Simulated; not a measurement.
# NaLi5Sn4, PBE: a self-consistent calculation at fixed positions

Program: an electronic-structure code (development build), plane waves with its own PAW datasets. The cell is strained, with displaced atoms. It was generated, and needn't be a real material.

## Input

Lengths are in Å, energies in eV and positions fractional. Keys for the starting density, mixing and convergence are left out.

```yaml
crystal:
  lattice:
    - [4.643635, -0.013686, 0.046352]
    - [-2.33367, 4.13384, -0.148088]
    - [-2.221713, 1.058719, 10.499813]
  atoms:
    - { symbol: Na, position: [0.522385, 0.479422, 0.507384] }
    - { symbol: Li, position: [0.595955, 0.438282, 0.76723] }
    - { symbol: Li, position: [0.930447, 0.053164, 0.818415] }
    - { symbol: Sn, position: [0.786973, 0.219049, 0.286777] }
    - { symbol: Sn, position: [0.699449, 0.310015, 0.035313] }
    - { symbol: Li, position: [0.837134, 0.131187, 0.563696] }
    - { symbol: Sn, position: [0.214979, 0.768595, 0.679581] }
    - { symbol: Li, position: [0.047684, 0.905005, 0.176881] }
    - { symbol: Sn, position: [0.336295, 0.670772, 0.940441] }
    - { symbol: Li, position: [0.162065, 0.881677, 0.425336] }
kpoints:
  mp_grid: { grid: [5, 5, 2], shift: [0.0, 0.5, 0.0] }
magnetization:
  spin_polarized: false
scf:
  occupations: { method: fermi_dirac }
  lower_state_search: "off"
hamiltonian:
  pseudopotentials: { kind: paw }
  xc: pbe
basis:
  ecutwfc: 420
```

## Result

- Free energy: -26608.1471 eV per cell, -2660.8147 eV per atom (its zero depends on the PAW datasets)
- Energy extrapolated to zero smearing: -26608.0963 eV per cell
- Valence electrons: 80
- k-points at the start of the run: 26
- Spin: not polarised

Electrons near each atom are the smooth valence density's integral over a sphere (radii in Å: Na 1.40, Li 1.40, Sn 1.40). The spheres may overlap, only waves up to 11 Å⁻¹ are summed, and the values aren't ionic charges.

| Atom | Electrons |
|---|---|
| Na 1 | 8.37 |
| Li 2 | 2.77 |
| Li 3 | 2.67 |
| Sn 4 | 12.30 |
| Sn 5 | 12.38 |
| Li 6 | 2.70 |
| Sn 7 | 12.41 |
| Li 8 | 2.61 |
| Sn 9 | 12.34 |
| Li 10 | 2.71 |

Long-wave Fourier components of the smooth valence density, as its integral over the cell times exp(-iG·r), in electrons:

| h k l | d, Å | Re | Im |
|---|---|---|---|
| 0 0 1 | 10.549 | 5.47 | 4.05 |
| 0 0 2 | 5.274 | 6.56 | -1.01 |
| 0 1 0 | 4.119 | -7.92 | -1.75 |
| 1 0 0 | 3.998 | -6.60 | 3.40 |
| 1 -1 -1 | 3.997 | -10.6 | 2.11 |
| 1 -1 0 | 3.972 | -21.2 | -0.92 |
| 0 1 1 | 3.930 | -22.9 | -5.59 |
| 1 0 -1 | 3.924 | -21.8 | 6.05 |
| 0 1 -1 | 3.750 | 16.4 | 2.22 |
| 1 0 1 | 3.577 | 15.8 | -1.23 |
| 1 -1 -2 | 3.541 | 17.8 | -3.72 |
| 0 0 3 | 3.516 | 13.9 | 6.41 |
| 1 -1 1 | 3.489 | -10.4 | 5.30 |
| 1 0 -2 | 3.423 | -14.8 | 2.00 |

This state isn't known to be the ground state.
